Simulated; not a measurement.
# CeN, PBE0: a self-consistent calculation at fixed positions

Program: an electronic-structure code (development build), plane waves with its own PAW datasets. The cell matches entry 9008612 of the Crystallography Open Database, at 1.028 times its volume per atom.

## Input

Lengths are in Å, energies in eV and positions fractional. Keys for the starting density, mixing and convergence are left out.

```yaml
crystal:
  lattice:
    - [0.0, 2.528944, 2.528944]
    - [2.528944, 0.0, 2.528944]
    - [2.528944, 2.528944, 0.0]
  atoms:
    - { symbol: Ce, position: [0.0, 0.0, 0.0], spin: 1.0 }
    - { symbol: "N", position: [0.5, 0.5, 0.5] }
kpoints:
  mp_grid: { grid: [6, 6, 6], shift: [0, 0, 0] }
magnetization:
  spin_polarized: true
scf:
  occupations: { method: gaussian, width: 0.0106 }
hamiltonian:
  pseudopotentials: { kind: paw }
  xc: pbe0
basis:
  ecutwfc: 420
```

## Result

- Free energy: -6964.2487 eV per cell, -3482.1243 eV per atom (its zero depends on the PAW datasets)
- Energy extrapolated to zero smearing: -6964.2486 eV per cell
- Valence electrons: 17
- k-points at the start of the run: 16
- Spin: collinear
- Total spin moment of the cell: about 0.1 μB

Electrons near each atom are the smooth valence density's integral over a sphere (radii in Å: Ce 1.40, N 1.02). The spheres may overlap, only waves up to 11 Å⁻¹ are summed, and the values aren't ionic charges. The spin moments are the program's own, from other spheres that don't overlap.

| Atom | Electrons | Spin moment, μB |
|---|---|---|
| Ce 1 | 9.32 | 0.12 |
| N 2 | 4.82 | -0.01 |

Long-wave Fourier components of the smooth valence density, as its integral over the cell times exp(-iG·r), in electrons:

| h k l | d, Å | Re | Im |
|---|---|---|---|
| 0 0 1 | 2.920 | 0.83 | 0.00 |
| 0 1 0 | 2.920 | 0.83 | 0.00 |
| 1 0 0 | 2.920 | 0.83 | 0.00 |
| 1 1 1 | 2.920 | 0.83 | 0.00 |
| 0 1 1 | 2.529 | 6.05 | 0.00 |
| 1 0 1 | 2.529 | 6.05 | 0.00 |
| 1 1 0 | 2.529 | 6.05 | 0.00 |
| 0 1 -1 | 1.788 | 2.23 | 0.00 |
| 1 0 -1 | 1.788 | 2.23 | 0.00 |
| 1 1 2 | 1.788 | 2.23 | 0.00 |
| 1 2 1 | 1.788 | 2.23 | 0.00 |
| 1 -1 0 | 1.788 | 2.23 | 0.00 |
| 2 1 1 | 1.788 | 2.23 | 0.00 |
| 0 1 2 | 1.525 | -1.20 | 0.00 |

A later search on this cell and these settings reached a lower state, so the state above isn't the ground state. A hybrid can settle in a wrong state on a partly filled d or f shell, so these values are doubtful.
